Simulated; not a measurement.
# LuSi2Ru2, HSE06: a self-consistent calculation at fixed positions

Program: an electronic-structure code (development build), plane waves with its own PAW datasets. The cell is strained, with displaced atoms. It was generated, and needn't be a real material.

## Input

Lengths are in Å, energies in eV and positions fractional. Keys for the starting density, mixing and convergence are left out.

```yaml
crystal:
  lattice:
    - [-0.000694, 4.130348, -0.002447]
    - [4.127046, -0.000694, 0.00084]
    - [2.06222, 2.067613, -4.698113]
  atoms:
    - { symbol: Lu, position: [0.007576, 0.994599, 0.999704] }
    - { symbol: Si, position: [0.377538, 0.394405, 0.229902] }
    - { symbol: Si, position: [0.610807, 0.629151, 0.751462] }
    - { symbol: Ru, position: [0.730581, 0.241833, 0.518235], spin: 2.0 }
    - { symbol: Ru, position: [0.243525, 0.737773, 0.504435], spin: 2.0 }
kpoints:
  mp_grid: { grid: [3, 3, 2], shift: [0, 0, 0] }
magnetization:
  spin_polarized: true
scf:
  occupations: { method: gaussian, width: 0.0156 }
hamiltonian:
  pseudopotentials: { kind: paw }
  xc: hse06
basis:
  ecutwfc: 420
```

## Result

The hybrid ran on the mesh above. Its free energy and density were then corrected to a 5×5×4 mesh, by adding the change that a PBE run showed between the two meshes.

- Free energy: -27770.0715 eV per cell, -5554.0143 eV per atom (its zero depends on the PAW datasets)
- Valence electrons: 65
- k-points at the start of the run: 10
- Spin: collinear, with every site's spin moment under 0.01 μB

Electrons near each atom are the smooth valence density's integral over a sphere (radii in Å: Lu 1.40, Si 1.40, Ru 1.40). The spheres may overlap, only waves up to 11 Å⁻¹ are summed, and the values aren't ionic charges.

| Atom | Electrons |
|---|---|
| Lu 1 | 22.79 |
| Si 2 | 3.94 |
| Si 3 | 4.24 |
| Ru 4 | 15.51 |
| Ru 5 | 15.51 |

Long-wave Fourier components of the smooth valence density, as its integral over the cell times exp(-iG·r), in electrons:

| h k l | d, Å | Re | Im |
|---|---|---|---|
| 0 0 1 | 4.697 | -4.64 | 1.92 |
| 1 0 1 | 3.783 | 16.6 | -1.14 |
| 1 0 0 | 3.779 | 15.6 | -1.10 |
| 0 1 0 | 3.779 | 16.3 | 0.84 |
| 0 1 1 | 3.778 | 18.0 | 0.72 |
| 1 -1 0 | 2.920 | -0.05 | -1.46 |
| 1 1 1 | 2.919 | 0.07 | -1.57 |
| 1 0 2 | 2.497 | 16.6 | -0.61 |
| 0 1 -1 | 2.495 | 15.4 | 0.34 |
| 0 1 2 | 2.494 | 14.3 | 0.71 |
| 1 0 -1 | 2.494 | 17.1 | -0.55 |
| 1 -1 1 | 2.481 | 30.9 | -2.05 |
| 1 1 2 | 2.480 | 30.9 | -0.09 |
| 1 1 0 | 2.479 | 30.8 | 2.07 |

This state isn't known to be the ground state.
